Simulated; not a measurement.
# Ir2O4, r2SCAN: a self-consistent calculation at fixed positions

Program: an electronic-structure code (development build), plane waves with its own PAW datasets. The cell matches entry 1548817 of the Crystallography Open Database, at 1.021 times its volume per atom.

## Input

Lengths are in Å, energies in eV and positions fractional. Keys for the starting density, mixing and convergence are left out.

```yaml
crystal:
  lattice:
    - [4.536273, 0.0, 0.0]
    - [0.0, 4.536273, 0.0]
    - [0.0, 0.0, 3.180456]
  atoms:
    - { symbol: Ir, position: [0.0, 0.0, 0.0] }
    - { symbol: Ir, position: [0.5, 0.5, 0.5] }
    - { symbol: O, position: [0.3077, 0.3077, 0.0] }
    - { symbol: O, position: [0.1923, 0.8077, 0.5] }
    - { symbol: O, position: [0.6923, 0.6923, 0.0] }
    - { symbol: O, position: [0.8077, 0.1923, 0.5] }
kpoints:
  mp_grid: { grid: [4, 4, 6], shift: [0.5, 0.5, 0.0] }
magnetization:
  spin_polarized: false
scf:
  occupations: { method: cold, width: 0.0425 }
  lower_state_search: "off"
hamiltonian:
  pseudopotentials: { kind: paw }
  xc: r2scan
basis:
  ecutwfc: 500
```

## Result

- Free energy: -26167.0081 eV per cell, -4361.1680 eV per atom (its zero depends on the PAW datasets)
- Energy extrapolated to zero smearing: -26167.0078 eV per cell
- Valence electrons: 58
- k-points at the start of the run: 12
- Spin: not polarised

Electrons near each atom are the smooth valence density's integral over a sphere (radii in Å: Ir 1.40, O 0.95). The spheres may overlap, only waves up to 11 Å⁻¹ are summed, and the values aren't ionic charges.

| Atom | Electrons |
|---|---|
| Ir 1 | 16.44 |
| Ir 2 | 16.44 |
| O 3 | 5.77 |
| O 4 | 5.77 |
| O 5 | 5.77 |
| O 6 | 5.77 |

Long-wave Fourier components of the smooth valence density, as its integral over the cell times exp(-iG·r), in electrons:

| h k l | d, Å | Re | Im |
|---|---|---|---|
| 1 1 0 | 3.208 | 22.9 | 0.00 |
| 1 -1 0 | 3.208 | 22.9 | 0.00 |
| 0 1 1 | 2.604 | 11.2 | 0.00 |
| 0 1 -1 | 2.604 | 11.2 | 0.00 |
| 1 0 1 | 2.604 | 11.2 | 0.00 |
| 1 0 -1 | 2.604 | 11.2 | 0.00 |
| 0 2 0 | 2.268 | 3.69 | 0.00 |
| 2 0 0 | 2.268 | 3.69 | 0.00 |
| 1 1 1 | 2.259 | -12.1 | 0.00 |
| 1 1 -1 | 2.259 | -12.1 | 0.00 |
| 1 -1 1 | 2.259 | 12.1 | 0.00 |
| 1 -1 -1 | 2.259 | 12.1 | 0.00 |
| 1 2 0 | 2.029 | 7.65 | 0.00 |
| 1 -2 0 | 2.029 | -7.65 | 0.00 |

This state isn't known to be the ground state.
